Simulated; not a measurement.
# As2Al2N9Cs2, a composed functional: a self-consistent calculation at fixed positions

Program: an electronic-structure code (development build), plane waves with its own PAW datasets. The cell is a known structure type with other elements put in, at an estimated volume, with no exact symmetry. It was generated, and needn't be a real material.

## Input

Lengths are in Å, energies in eV and positions fractional. Keys for the starting density, mixing and convergence are left out.

```yaml
crystal:
  lattice:
    - [7.11712845, 0.00496875, 0.06913323]
    - [-0.72531566, 8.05479163, -0.01559659]
    - [-1.50852906, -1.62217687, 4.51638483]
  atoms:
    - { symbol: As, position: [0.849149, 0.271502, 0.118476] }
    - { symbol: As, position: [0.153201, 0.710289, 0.874216] }
    - { symbol: Al, position: [0.717104, 0.461119, 0.674815] }
    - { symbol: Al, position: [0.286792, 0.534439, 0.348085] }
    - { symbol: "N", position: [0.789338, 0.282925, 0.44511] }
    - { symbol: "N", position: [0.202535, 0.728219, 0.579163] }
    - { symbol: "N", position: [0.771245, 0.103239, 0.876837] }
    - { symbol: "N", position: [0.229644, 0.889003, 0.121263] }
    - { symbol: "N", position: [0.759493, 0.431056, 0.042497] }
    - { symbol: "N", position: [0.234732, 0.559587, 0.947044] }
    - { symbol: "N", position: [0.915141, 0.673775, 0.787075] }
    - { symbol: "N", position: [0.094495, 0.32235, 0.193939] }
    - { symbol: "N", position: [0.49893, 0.497658, 0.510701] }
    - { symbol: Cs, position: [0.681517, 0.86511, 0.270395] }
    - { symbol: Cs, position: [0.29609, 0.147398, 0.703226] }
kpoints:
  mp_grid: { grid: [3, 3, 4], shift: [0.0, 0.0, 0.0] }
magnetization:
  spin_polarized: false
scf:
  occupations: { method: fermi_dirac, width: 0.0888 }
  lower_state_search: "off"
hamiltonian:
  pseudopotentials: { kind: paw }
  xc: { exchange: r2scan, correlation: pbe }
basis:
  ecutwfc: 500
```

## Result

- Free energy: -25622.8713 eV per cell, -1708.1914 eV per atom (its zero depends on the PAW datasets)
- Energy extrapolated to zero smearing: -25622.6648 eV per cell
- Valence electrons: 99
- k-points at the start of the run: 19
- Spin: not polarised

Electrons near each atom are the smooth valence density's integral over a sphere (radii in Å: As 1.40, Al 1.40, N 1.02, Cs 1.40). The spheres may overlap, only waves up to 11 Å⁻¹ are summed, and the values aren't ionic charges.

| Atom | Electrons |
|---|---|
| As 1 | 17.81 |
| As 2 | 18.49 |
| Al 3 | 4.17 |
| Al 4 | 3.88 |
| N 5 | 4.88 |
| N 6 | 4.99 |
| N 7 | 5.35 |
| N 8 | 5.09 |
| N 9 | 5.14 |
| N 10 | 5.36 |
| N 11 | 5.06 |
| N 12 | 4.99 |
| N 13 | 5.07 |
| Cs 14 | 6.71 |
| Cs 15 | 6.71 |

Long-wave Fourier components of the smooth valence density, as its integral over the cell times exp(-iG·r), in electrons:

| h k l | d, Å | Re | Im |
|---|---|---|---|
| 0 1 0 | 7.582 | -12.4 | -0.89 |
| 1 0 0 | 6.682 | 17.4 | -0.64 |
| 1 -1 0 | 5.571 | -29.6 | 1.77 |
| 0 1 -1 | 4.639 | 14.4 | 1.97 |
| 1 1 0 | 4.595 | 21.4 | 0.99 |
| 0 0 1 | 4.529 | 18.4 | 1.75 |
| 1 0 -1 | 4.514 | 0.25 | -0.50 |
| 1 1 -1 | 4.289 | 25.8 | -0.20 |
| 0 2 0 | 3.791 | -21.3 | -1.23 |
| 1 -2 0 | 3.607 | -8.74 | 2.47 |
| 1 -1 -1 | 3.567 | -33.3 | 3.06 |
| 0 2 -1 | 3.558 | -33.6 | -0.91 |
| 1 -1 1 | 3.464 | -3.11 | 1.71 |
| 0 1 1 | 3.413 | -17.0 | -2.03 |

This state isn't known to be the ground state.
